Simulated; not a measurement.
# K2F6RhNa, r2SCAN: a self-consistent calculation at fixed positions

Program: an electronic-structure code (development build), plane waves with its own PAW datasets. The cell is strained, with displaced atoms. It was generated, and needn't be a real material.

## Input

Lengths are in Å, energies in eV and positions fractional. Keys for the starting density, mixing and convergence are left out.

```yaml
crystal:
  lattice:
    - [-0.072905, 4.138936, 4.364889]
    - [4.02835, -0.019565, 4.311549]
    - [4.042439, 4.099686, -0.033654]
  atoms:
    - { symbol: K, position: [0.241158, 0.226412, 0.246679] }
    - { symbol: K, position: [0.73947, 0.726382, 0.766381] }
    - { symbol: F, position: [0.752806, 0.255122, 0.223131] }
    - { symbol: F, position: [0.249867, 0.776054, 0.243142] }
    - { symbol: F, position: [0.215241, 0.83297, 0.725418] }
    - { symbol: F, position: [0.778566, 0.304407, 0.721666] }
    - { symbol: F, position: [0.228022, 0.225721, 0.790275] }
    - { symbol: F, position: [0.754228, 0.759558, 0.223384] }
    - { symbol: Rh, position: [0.017178, 0.98779, 0.9719] }
    - { symbol: Na, position: [0.51102, 0.448119, 0.499456] }
kpoints:
  mp_grid: { grid: [4, 4, 4], shift: [0.0, 0.0, 0.0] }
magnetization:
  spin_polarized: false
scf:
  occupations: { method: tetrahedron }
  lower_state_search: "off"
hamiltonian:
  pseudopotentials: { kind: paw }
  xc: r2scan
basis:
  ecutwfc: 500
```

## Result

- Free energy: -15853.9129 eV per cell, -1585.3913 eV per atom (its zero depends on the PAW datasets)
- Valence electrons: 86
- k-points at the start of the run: 36
- Spin: not polarised

Electrons near each atom are the smooth valence density's integral over a sphere (radii in Å: K 1.40, F 0.96, Rh 1.40, Na 1.40). The spheres may overlap, only waves up to 11 Å⁻¹ are summed, and the values aren't ionic charges.

| Atom | Electrons |
|---|---|
| K 1 | 7.83 |
| K 2 | 7.83 |
| F 3 | 6.75 |
| F 4 | 6.71 |
| F 5 | 6.98 |
| F 6 | 6.73 |
| F 7 | 6.75 |
| F 8 | 6.69 |
| Rh 9 | 17.07 |
| Na 10 | 8.76 |

Long-wave Fourier components of the smooth valence density, as its integral over the cell times exp(-iG·r), in electrons:

| h k l | d, Å | Re | Im |
|---|---|---|---|
| 1 0 0 | 4.891 | 9.63 | -0.68 |
| 0 0 1 | 4.828 | 8.54 | 1.95 |
| 0 1 0 | 4.810 | 9.57 | -1.98 |
| 1 1 1 | 4.777 | 8.14 | -0.59 |
| 1 1 0 | 4.354 | 19.4 | -8.91 |
| 1 0 1 | 4.129 | 19.4 | 3.26 |
| 0 1 1 | 4.071 | 19.6 | 3.87 |
| 1 0 -1 | 3.005 | 16.0 | -4.93 |
| 2 1 1 | 3.003 | 16.7 | 7.08 |
| 0 1 -1 | 2.989 | 15.7 | 1.39 |
| 1 2 1 | 2.944 | 13.9 | 5.83 |
| 1 -1 0 | 2.920 | 16.6 | -10.7 |
| 1 1 2 | 2.878 | 14.8 | 6.06 |
| 2 1 0 | 2.618 | 2.85 | -3.96 |

This state isn't known to be the ground state.
